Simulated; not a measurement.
# Tl2Ga2, PBE: a self-consistent calculation at fixed positions

Program: an electronic-structure code (development build), plane waves with its own PAW datasets. The cell is a known structure type with other elements put in, then strained and with its atoms displaced. It was generated, and needn't be a real material.

## Input

Lengths are in Å, energies in eV and positions fractional. Keys for the starting density, mixing and convergence are left out.

```yaml
crystal:
  lattice:
    - [5.006513, 0.046663, 0.053965]
    - [0.046663, 4.803907, -0.105833]
    - [0.046185, -0.090575, 4.136671]
  atoms:
    - { symbol: Tl, position: [0.545665, 0.468592, 0.923266] }
    - { symbol: Ga, position: [0.002626, 0.561197, 0.50504] }
    - { symbol: Ga, position: [0.444745, 0.003874, 0.478714] }
    - { symbol: Tl, position: [0.959067, 0.972994, 0.990021] }
kpoints:
  mp_grid: { grid: [4, 4, 4], shift: [0.5, 0.0, 0.5] }
magnetization:
  spin_polarized: false
scf:
  occupations: { method: fermi_dirac }
  lower_state_search: "off"
hamiltonian:
  pseudopotentials: { kind: paw }
  xc: pbe
basis:
  ecutwfc: 420
```

## Result

- Free energy: -30453.5810 eV per cell, -7613.3953 eV per atom (its zero depends on the PAW datasets)
- Energy extrapolated to zero smearing: -30453.5560 eV per cell
- Valence electrons: 52
- k-points at the start of the run: 32
- Spin: not polarised

Electrons near each atom are the smooth valence density's integral over a sphere (radii in Å: Tl 1.40, Ga 1.40). The spheres may overlap, only waves up to 11 Å⁻¹ are summed, and the values aren't ionic charges.

| Atom | Electrons |
|---|---|
| Tl 1 | 11.27 |
| Ga 2 | 11.77 |
| Ga 3 | 11.70 |
| Tl 4 | 11.30 |

Long-wave Fourier components of the smooth valence density, as its integral over the cell times exp(-iG·r), in electrons:

| h k l | d, Å | Re | Im |
|---|---|---|---|
| 1 0 0 | 5.005 | 0.76 | 1.45 |
| 0 1 0 | 4.800 | 0.84 | 3.59 |
| 0 0 1 | 4.133 | -3.76 | 3.69 |
| 1 1 0 | 3.499 | -2.99 | 3.31 |
| 1 -1 0 | 3.430 | -3.24 | -9.94 |
| 1 0 1 | 3.223 | -1.29 | 5.68 |
| 0 1 -1 | 3.203 | -0.22 | 1.10 |
| 1 0 -1 | 3.152 | 1.69 | 8.26 |
| 0 1 1 | 3.066 | 0.64 | -7.51 |
| 1 -1 1 | 2.703 | 27.6 | 7.83 |
| 1 1 -1 | 2.692 | 27.0 | -2.59 |
| 1 1 1 | 2.649 | 25.9 | 5.25 |
| 1 -1 -1 | 2.581 | 24.6 | 0.59 |
| 2 0 0 | 2.502 | 23.7 | 4.64 |

This state isn't known to be the ground state.
